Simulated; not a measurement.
# Pr2O2Br2, PBE: a self-consistent calculation at fixed positions

Program: an electronic-structure code (development build), plane waves with its own PAW datasets. The cell is disordered. It was generated, and needn't be a real material.

## Input

Lengths are in Å, energies in eV and positions fractional. Keys for the starting density, mixing and convergence are left out.

```yaml
crystal:
  lattice:
    - [5.889785, 0.490051, 0.491731]
    - [0.801242, 4.563197, -1.018393]
    - [-1.430612, 0.561183, 4.519364]
  atoms:
    - { symbol: Pr, position: [0.983858, 0.885789, 0.707523] }
    - { symbol: Pr, position: [0.357195, 0.115503, 0.338785] }
    - { symbol: O, position: [0.141207, 0.659321, 0.215912] }
    - { symbol: O, position: [0.768597, 0.922277, 0.155778] }
    - { symbol: Br, position: [0.768546, 0.398713, 0.355735] }
    - { symbol: Br, position: [0.4993, 0.534203, 0.891473] }
kpoints:
  mp_grid: { grid: [3, 4, 4], shift: [0.5, 0.0, 0.0] }
magnetization:
  spin_polarized: false
scf:
  occupations: { method: gaussian, width: 0.0303 }
  lower_state_search: "off"
hamiltonian:
  pseudopotentials: { kind: paw }
  xc: pbe
basis:
  ecutwfc: 420
```

## Result

- Free energy: -20570.4142 eV per cell, -3428.4024 eV per atom (its zero depends on the PAW datasets)
- Energy extrapolated to zero smearing: -20570.4023 eV per cell
- Valence electrons: 52
- k-points at the start of the run: 26
- Spin: not polarised

Electrons near each atom are the smooth valence density's integral over a sphere (radii in Å: Pr 1.40, O 0.95, Br 1.40). The spheres may overlap, only waves up to 11 Å⁻¹ are summed, and the values aren't ionic charges.

| Atom | Electrons |
|---|---|
| Pr 1 | 10.33 |
| Pr 2 | 10.32 |
| O 3 | 5.48 |
| O 4 | 5.47 |
| Br 5 | 6.23 |
| Br 6 | 6.15 |

Long-wave Fourier components of the smooth valence density, as its integral over the cell times exp(-iG·r), in electrons:

| h k l | d, Å | Re | Im |
|---|---|---|---|
| 1 0 0 | 5.674 | 3.03 | -0.08 |
| 0 0 1 | 4.645 | -1.99 | -9.55 |
| 0 1 0 | 4.595 | 6.18 | 5.31 |
| 1 1 0 | 3.998 | 3.73 | 9.59 |
| 1 0 -1 | 3.970 | 0.12 | -2.30 |
| 0 1 -1 | 3.439 | 1.16 | 5.67 |
| 1 1 -1 | 3.413 | 2.30 | -6.49 |
| 1 0 1 | 3.309 | -3.45 | 5.78 |
| 1 -1 0 | 3.257 | 4.33 | -8.19 |
| 0 1 1 | 3.119 | -5.79 | 4.35 |
| 2 0 0 | 2.837 | -1.17 | 3.58 |
| 1 1 1 | 2.752 | 3.81 | 11.5 |
| 1 -1 -1 | 2.714 | 2.56 | -1.89 |
| 2 1 0 | 2.673 | 4.91 | 9.48 |

This state isn't known to be the ground state.
